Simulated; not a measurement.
# Rh4Dy2, r2SCAN: a self-consistent calculation at fixed positions

Program: an electronic-structure code (development build), plane waves with its own PAW datasets. The cell is a known structure type with other elements put in, at an estimated volume. It was generated, and needn't be a real material.

## Input

Lengths are in Å, energies in eV and positions fractional. Keys for the starting density, mixing and convergence are left out.

```yaml
crystal:
  lattice:
    - [0.0, 3.753576, 3.753576]
    - [3.753576, 0.0, 3.753576]
    - [3.753576, 3.753576, 0.0]
  atoms:
    - { symbol: Rh, position: [0.625, 0.625, 0.625] }
    - { symbol: Rh, position: [0.125, 0.625, 0.625] }
    - { symbol: Rh, position: [0.625, 0.625, 0.125] }
    - { symbol: Rh, position: [0.625, 0.125, 0.625] }
    - { symbol: Dy, position: [0.0, 0.0, 0.0] }
    - { symbol: Dy, position: [0.25, 0.25, 0.25] }
kpoints:
  mp_grid: { grid: [4, 4, 4], shift: [0.0, 0.0, 0.0] }
magnetization:
  spin_polarized: false
scf:
  occupations: { method: fermi_dirac, width: 0.1013 }
  lower_state_search: standard
hamiltonian:
  pseudopotentials: { kind: paw }
  xc: r2scan
basis:
  ecutwfc: 500
```

## Result

- Free energy: -46892.2132 eV per cell, -7815.3689 eV per atom (its zero depends on the PAW datasets)
- Energy extrapolated to zero smearing: -46891.8598 eV per cell
- Valence electrons: 108
- k-points at the start of the run: 36 (the crystal's symmetry wasn't imposed)
- Spin: not polarised

Electrons near each atom are the smooth valence density's integral over a sphere (radii in Å: Rh 1.40, Dy 1.40). The spheres may overlap, only waves up to 11 Å⁻¹ are summed, and the values aren't ionic charges.

| Atom | Electrons |
|---|---|
| Rh 1 | 16.44 |
| Rh 2 | 16.44 |
| Rh 3 | 16.44 |
| Rh 4 | 16.44 |
| Dy 5 | 17.93 |
| Dy 6 | 17.93 |

Long-wave Fourier components of the smooth valence density, as its integral over the cell times exp(-iG·r), in electrons:

| h k l | d, Å | Re | Im |
|---|---|---|---|
| 0 0 1 | 4.334 | -3.57 | 3.57 |
| 0 1 0 | 4.334 | -3.57 | 3.57 |
| 1 0 0 | 4.334 | -3.57 | 3.57 |
| 1 1 1 | 4.334 | -3.57 | -3.57 |
| 0 1 -1 | 2.654 | 22.8 | 0.00 |
| 1 0 -1 | 2.654 | 22.8 | 0.00 |
| 1 1 2 | 2.654 | 22.8 | 0.00 |
| 1 2 1 | 2.654 | 22.8 | 0.00 |
| 1 -1 0 | 2.654 | 22.8 | 0.00 |
| 2 1 1 | 2.654 | 22.8 | 0.00 |
| 0 1 2 | 2.264 | 21.2 | 21.2 |
| 0 2 1 | 2.264 | 21.2 | 21.2 |
| 1 0 2 | 2.264 | 21.2 | 21.2 |
| 1 1 -1 | 2.264 | 21.2 | -21.2 |

This state isn't known to be the ground state.
